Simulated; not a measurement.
# H2Rb2Sb, a composed functional: a self-consistent calculation at fixed positions

Program: an electronic-structure code (development build), plane waves with its own PAW datasets. The cell is a crystal's, with a point defect. It was generated, and needn't be a real material.

## Input

Lengths are in Å, energies in eV and positions fractional. Keys for the starting density, mixing and convergence are left out.

```yaml
crystal:
  lattice:
    - [2.249397, 3.945214, 0.065098]
    - [-2.07029, 3.841806, 0.093777]
    - [-0.047051, 0.150485, 7.188192]
  atoms:
    - { symbol: H, position: [0.330873, 0.295946, 0.608853] }
    - { symbol: H, position: [0.676004, 0.65193, 0.38913] }
    - { symbol: Rb, position: [0.342131, 0.357632, 0.232023] }
    - { symbol: Sb, position: [0.658478, 0.695291, 0.784569] }
    - { symbol: Rb, position: [0.99748, 0.023256, 0.001183] }
kpoints:
  mp_grid: { grid: [5, 5, 3], shift: [0.0, 0.0, 0.5] }
magnetization:
  spin_polarized: false
scf:
  occupations: { method: fermi_dirac, width: 0.0452 }
  lower_state_search: "off"
hamiltonian:
  pseudopotentials: { kind: paw }
  xc: { exchange: { pbe: 0.13, slater: 0.87 }, correlation: vwn5 }
basis:
  ecutwfc: 420
```

## Result

- Free energy: -12768.9141 eV per cell, -2553.7828 eV per atom (its zero depends on the PAW datasets)
- Energy extrapolated to zero smearing: -12768.8953 eV per cell
- Valence electrons: 35
- k-points at the start of the run: 38
- Spin: not polarised

Electrons near each atom are the smooth valence density's integral over a sphere (radii in Å: H 0.66, Rb 1.40, Sb 1.40). The spheres may overlap, only waves up to 11 Å⁻¹ are summed, and the values aren't ionic charges.

| Atom | Electrons |
|---|---|
| H 1 | 0.46 |
| H 2 | 0.54 |
| Rb 3 | 7.52 |
| Sb 4 | 13.07 |
| Rb 5 | 7.66 |

Long-wave Fourier components of the smooth valence density, as its integral over the cell times exp(-iG·r), in electrons:

| h k l | d, Å | Re | Im |
|---|---|---|---|
| 0 0 1 | 7.183 | 9.80 | 5.60 |
| 1 1 0 | 3.888 | -3.77 | -4.30 |
| 1 0 0 | 3.852 | -4.18 | 4.69 |
| 0 1 0 | 3.700 | -2.39 | 5.05 |
| 0 0 2 | 3.591 | -8.77 | 3.13 |
| 1 1 1 | 3.481 | 15.5 | -6.02 |
| 1 0 1 | 3.405 | -7.23 | -1.24 |
| 1 0 -1 | 3.384 | 14.8 | 3.90 |
| 1 1 -1 | 3.361 | -7.22 | 2.71 |
| 0 1 1 | 3.333 | -7.56 | 0.86 |
| 0 1 -1 | 3.247 | 15.3 | 1.09 |
| 1 1 2 | 2.695 | 13.3 | 0.12 |
| 1 0 2 | 2.637 | 4.57 | -4.64 |
| 0 1 2 | 2.620 | 3.03 | -5.59 |

This state isn't known to be the ground state.
